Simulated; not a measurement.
# CsCd4As3, a composed functional: a self-consistent calculation at fixed positions

Program: an electronic-structure code (development build), plane waves with its own PAW datasets. The cell is strained, with displaced atoms. It was generated, and needn't be a real material.

## Input

Lengths are in Å, energies in eV and positions fractional. Keys for the starting density, mixing and convergence are left out.

```yaml
crystal:
  lattice:
    - [4.643053, 0.048849, -0.091197]
    - [0.048849, 4.393653, -0.081673]
    - [-0.218658, -0.195823, 10.798435]
  atoms:
    - { symbol: Cs, position: [0.961643, 0.0232, 0.49575] }
    - { symbol: Cd, position: [0.032935, 0.485156, 0.173227] }
    - { symbol: Cd, position: [0.460386, 0.975502, 0.160365] }
    - { symbol: Cd, position: [0.00344, 0.471598, 0.815667] }
    - { symbol: Cd, position: [0.484808, 0.007642, 0.862474] }
    - { symbol: As, position: [0.50641, 0.497248, 0.300688] }
    - { symbol: As, position: [0.518485, 0.489392, 0.708791] }
    - { symbol: As, position: [0.010538, 0.970245, 0.996748] }
kpoints:
  mp_grid: { grid: [4, 4, 2], shift: [0.5, 0.0, 0.0] }
magnetization:
  spin_polarized: false
scf:
  occupations: { method: gaussian, width: 0.0159 }
  lower_state_search: "off"
hamiltonian:
  pseudopotentials: { kind: paw }
  xc: { exchange: r2scan, correlation: pbe }
basis:
  ecutwfc: 500
```

## Result

- Free energy: -53351.4642 eV per cell, -6668.9330 eV per atom (its zero depends on the PAW datasets)
- Energy extrapolated to zero smearing: -53351.4642 eV per cell
- Valence electrons: 134
- k-points at the start of the run: 16
- Spin: not polarised

Electrons near each atom are the smooth valence density's integral over a sphere (radii in Å: Cs 1.40, Cd 1.40, As 1.40). The spheres may overlap, only waves up to 11 Å⁻¹ are summed, and the values aren't ionic charges.

| Atom | Electrons |
|---|---|
| Cs 1 | 6.70 |
| Cd 2 | 18.72 |
| Cd 3 | 18.76 |
| Cd 4 | 18.75 |
| Cd 5 | 18.72 |
| As 6 | 14.14 |
| As 7 | 14.15 |
| As 8 | 14.16 |

Long-wave Fourier components of the smooth valence density, as its integral over the cell times exp(-iG·r), in electrons:

| h k l | d, Å | Re | Im |
|---|---|---|---|
| 0 0 1 | 10.787 | 37.6 | -0.72 |
| 0 0 2 | 5.393 | -34.6 | 2.13 |
| 1 0 0 | 4.639 | -7.20 | -7.02 |
| 0 1 0 | 4.391 | -7.44 | -2.21 |
| 1 0 -1 | 4.324 | 15.0 | -9.11 |
| 1 0 1 | 4.202 | 3.70 | -5.53 |
| 0 1 -1 | 4.119 | 14.5 | 3.76 |
| 0 1 1 | 4.016 | 23.2 | 0.61 |
| 0 0 3 | 3.596 | -32.2 | 1.83 |
| 1 0 -2 | 3.588 | 27.9 | 5.61 |
| 0 1 -2 | 3.467 | 39.5 | 1.66 |
| 1 0 2 | 3.451 | 19.6 | -0.69 |
| 0 1 2 | 3.346 | 44.8 | 6.18 |
| 1 1 0 | 3.222 | -19.8 | -5.98 |

This state isn't known to be the ground state.
